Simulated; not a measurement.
# Sn2F8Sr2, r2SCAN: a self-consistent calculation at fixed positions

Program: an electronic-structure code (development build), plane waves with its own PAW datasets. The cell is a known structure type with other elements put in, at an estimated volume. It was generated, and needn't be a real material.

## Input

Lengths are in Å, energies in eV and positions fractional. Keys for the starting density, mixing and convergence are left out.

```yaml
crystal:
  lattice:
    - [0.0, 6.039368, 0.0]
    - [6.039368, 0.0, 0.0]
    - [3.019684, 3.019684, -5.812612]
  atoms:
    - { symbol: Sn, position: [0.0, 0.0, 0.0] }
    - { symbol: Sn, position: [0.5, 0.5, 0.0] }
    - { symbol: F, position: [0.4424, 0.4424, 0.7524] }
    - { symbol: F, position: [0.5576, 0.1948, 0.2476] }
    - { symbol: F, position: [0.8052, 0.8052, 0.7524] }
    - { symbol: F, position: [0.1948, 0.5576, 0.2476] }
    - { symbol: F, position: [0.9424, 0.3052, 0.7524] }
    - { symbol: F, position: [0.0576, 0.0576, 0.2476] }
    - { symbol: F, position: [0.3052, 0.9424, 0.7524] }
    - { symbol: F, position: [0.6948, 0.6948, 0.2476] }
    - { symbol: Sr, position: [0.75, 0.25, 0.5] }
    - { symbol: Sr, position: [0.25, 0.75, 0.5] }
kpoints:
  mp_grid: { grid: [4, 4, 3], shift: [0.5, 0.5, 0.0] }
magnetization:
  spin_polarized: false
scf:
  occupations: { method: gaussian, width: 0.1132 }
  lower_state_search: "off"
hamiltonian:
  pseudopotentials: { kind: paw }
  xc: r2scan
basis:
  ecutwfc: 500
```

## Result

- Free energy: -25679.2371 eV per cell, -2139.9364 eV per atom (its zero depends on the PAW datasets)
- Energy extrapolated to zero smearing: -25679.2371 eV per cell
- Valence electrons: 104
- k-points at the start of the run: 16
- Spin: not polarised

Electrons near each atom are the smooth valence density's integral over a sphere (radii in Å: Sn 1.40, F 0.96, Sr 1.40). The spheres may overlap, only waves up to 11 Å⁻¹ are summed, and the values aren't ionic charges.

| Atom | Electrons |
|---|---|
| Sn 1 | 12.26 |
| Sn 2 | 12.26 |
| F 3 | 6.75 |
| F 4 | 6.75 |
| F 5 | 6.75 |
| F 6 | 6.75 |
| F 7 | 6.75 |
| F 8 | 6.75 |
| F 9 | 6.75 |
| F 10 | 6.75 |
| Sr 11 | 7.92 |
| Sr 12 | 7.92 |

Long-wave Fourier components of the smooth valence density, as its integral over the cell times exp(-iG·r), in electrons:

| h k l | d, Å | Re | Im |
|---|---|---|---|
| 0 0 1 | 5.813 | 8.80 | 0.00 |
| 1 1 1 | 4.271 | 16.6 | 0.00 |
| 1 -1 0 | 4.271 | 16.6 | 0.00 |
| 1 1 0 | 3.442 | 28.8 | 0.00 |
| 1 1 2 | 3.442 | 28.8 | 0.00 |
| 1 -1 1 | 3.442 | 28.8 | 0.00 |
| 1 -1 -1 | 3.442 | 28.8 | 0.00 |
| 0 2 1 | 3.020 | -3.35 | 0.00 |
| 2 0 1 | 3.020 | -3.35 | 0.00 |
| 0 0 2 | 2.906 | -18.8 | 0.00 |
| 0 2 0 | 2.680 | 6.21 | 0.00 |
| 0 2 2 | 2.680 | 6.21 | 0.00 |
| 2 0 0 | 2.680 | 6.21 | 0.00 |
| 2 0 2 | 2.680 | 6.21 | 0.00 |

This state isn't known to be the ground state.
